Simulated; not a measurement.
# ZnCaLaN2, a composed functional: a self-consistent calculation at fixed positions

Program: an electronic-structure code (development build), plane waves with its own PAW datasets. The cell is a crystal's, with a point defect. It was generated, and needn't be a real material.

## Input

Lengths are in Å, energies in eV and positions fractional. Keys for the starting density, mixing and convergence are left out.

```yaml
crystal:
  lattice:
    - [0.005826, 3.64014, -0.019165]
    - [3.651058, 0.005826, -0.004243]
    - [1.835935, 1.856831, -6.435236]
  atoms:
    - { symbol: Zn, position: [0.973735, 0.99482, 0.007521] }
    - { symbol: Ca, position: [0.339518, 0.311144, 0.323482] }
    - { symbol: La, position: [0.687894, 0.660982, 0.670626] }
    - { symbol: "N", position: [0.1558, 0.138162, 0.698985] }
    - { symbol: "N", position: [0.881784, 0.859836, 0.291181] }
kpoints:
  mp_grid: { grid: [5, 5, 3], shift: [0.0, 0.0, 0.5] }
magnetization:
  spin_polarized: false
scf:
  occupations: { method: gaussian, width: 0.0186 }
  lower_state_search: "off"
hamiltonian:
  pseudopotentials: { kind: paw }
  xc: { exchange: { pbe: 0.67, slater: 0.33 }, correlation: vwn5 }
basis:
  ecutwfc: 420
```

## Result

- Free energy: -12145.1296 eV per cell, -2429.0259 eV per atom (its zero depends on the PAW datasets)
- Energy extrapolated to zero smearing: -12145.1289 eV per cell
- Valence electrons: 43
- k-points at the start of the run: 38
- Spin: not polarised

Electrons near each atom are the smooth valence density's integral over a sphere (radii in Å: Zn 1.40, Ca 1.40, La 1.40, N 1.02). The spheres may overlap, only waves up to 11 Å⁻¹ are summed, and the values aren't ionic charges.

| Atom | Electrons |
|---|---|
| Zn 1 | 11.76 |
| Ca 2 | 8.62 |
| La 3 | 8.36 |
| N 4 | 4.85 |
| N 5 | 4.84 |

Long-wave Fourier components of the smooth valence density, as its integral over the cell times exp(-iG·r), in electrons:

| h k l | d, Å | Re | Im |
|---|---|---|---|
| 0 0 1 | 6.423 | 0.29 | -0.73 |
| 0 1 1 | 3.514 | 6.70 | 0.30 |
| 1 0 1 | 3.512 | 6.70 | 2.17 |
| 0 1 0 | 3.510 | 9.05 | -1.22 |
| 1 0 0 | 3.493 | 8.70 | 0.26 |
| 0 0 2 | 3.212 | -3.71 | -0.25 |
| 1 0 2 | 2.788 | 10.5 | 0.75 |
| 0 1 2 | 2.781 | 10.4 | 0.41 |
| 0 1 -1 | 2.775 | 10.8 | 1.40 |
| 1 0 -1 | 2.759 | 10.6 | 1.67 |
| 1 1 1 | 2.582 | 21.5 | 1.09 |
| 1 -1 0 | 2.574 | 21.4 | -1.11 |
| 1 1 2 | 2.403 | 2.67 | -1.07 |
| 1 -1 1 | 2.394 | 2.02 | -0.43 |

This state isn't known to be the ground state.
